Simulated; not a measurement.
# Sb4Na4O6, a composed functional: a self-consistent calculation at fixed positions

Program: an electronic-structure code (development build), plane waves with its own PAW datasets. The cell is a known structure type with other elements put in, then strained and with its atoms displaced. It was generated, and needn't be a real material.

## Input

Lengths are in Å, energies in eV and positions fractional. Keys for the starting density, mixing and convergence are left out.

```yaml
crystal:
  lattice:
    - [6.169768, 0.003467, -0.00464]
    - [0.003546, 6.296286, -0.022719]
    - [-2.890669, -0.021544, 5.520363]
  atoms:
    - { symbol: Sb, position: [0.347483, 0.106418, 0.047318] }
    - { symbol: Sb, position: [0.651791, 0.614512, 0.41301] }
    - { symbol: Sb, position: [0.657605, 0.879443, 0.908663] }
    - { symbol: Sb, position: [0.349179, 0.365999, 0.558152] }
    - { symbol: Na, position: [0.1636, 0.856334, 0.403985] }
    - { symbol: Na, position: [0.821407, 0.372451, 0.115894] }
    - { symbol: Na, position: [0.85099, 0.153123, 0.58428] }
    - { symbol: Na, position: [0.130361, 0.637333, 0.932521] }
    - { symbol: O, position: [0.383622, 0.456844, 0.2966] }
    - { symbol: O, position: [0.610629, 0.932351, 0.233383] }
    - { symbol: O, position: [0.650618, 0.594828, 0.725231] }
    - { symbol: O, position: [0.364338, 0.105949, 0.730842] }
    - { symbol: O, position: [0.000937, 0.998355, 0.982975] }
    - { symbol: O, position: [0.041522, 0.475093, 0.514687] }
kpoints:
  mp_grid: { grid: [4, 3, 3], shift: [0.0, 0.0, 0.5] }
magnetization:
  spin_polarized: false
scf:
  occupations: { method: fermi_dirac, width: 0.0758 }
  lower_state_search: "off"
hamiltonian:
  pseudopotentials: { kind: paw }
  xc: { exchange: b88, correlation: lyp }
basis:
  ecutwfc: 420
```

## Result

- Free energy: -35366.2646 eV per cell, -2526.1618 eV per atom (its zero depends on the PAW datasets)
- Energy extrapolated to zero smearing: -35366.2092 eV per cell
- Valence electrons: 132
- k-points at the start of the run: 19
- Spin: not polarised

Electrons near each atom are the smooth valence density's integral over a sphere (radii in Å: Sb 1.40, Na 1.40, O 0.95). The spheres may overlap, only waves up to 11 Å⁻¹ are summed, and the values aren't ionic charges.

| Atom | Electrons |
|---|---|
| Sb 1 | 13.74 |
| Sb 2 | 13.96 |
| Sb 3 | 13.39 |
| Sb 4 | 14.06 |
| Na 5 | 8.32 |
| Na 6 | 8.41 |
| Na 7 | 8.37 |
| Na 8 | 8.35 |
| O 9 | 6.03 |
| O 10 | 5.82 |
| O 11 | 5.80 |
| O 12 | 5.85 |
| O 13 | 5.68 |
| O 14 | 5.72 |

Long-wave Fourier components of the smooth valence density, as its integral over the cell times exp(-iG·r), in electrons:

| h k l | d, Å | Re | Im |
|---|---|---|---|
| 0 1 0 | 6.296 | -0.48 | -0.55 |
| 0 0 1 | 5.518 | -2.59 | -0.17 |
| 1 0 0 | 5.464 | -15.0 | 0.03 |
| 1 0 -1 | 5.306 | 2.01 | 0.49 |
| 0 1 -1 | 4.165 | 23.3 | -0.17 |
| 0 1 1 | 4.135 | 27.5 | 8.78 |
| 1 -1 0 | 4.131 | 12.2 | -2.18 |
| 1 1 0 | 4.122 | -13.8 | -1.33 |
| 1 1 -1 | 4.067 | -7.34 | 7.36 |
| 1 -1 -1 | 4.048 | -10.6 | -7.57 |
| 1 0 1 | 3.208 | 1.97 | 3.77 |
| 0 2 0 | 3.148 | 16.4 | -0.83 |
| 1 0 -2 | 3.112 | 14.9 | -6.99 |
| 2 0 -1 | 3.083 | 1.88 | -2.34 |

This state isn't known to be the ground state.
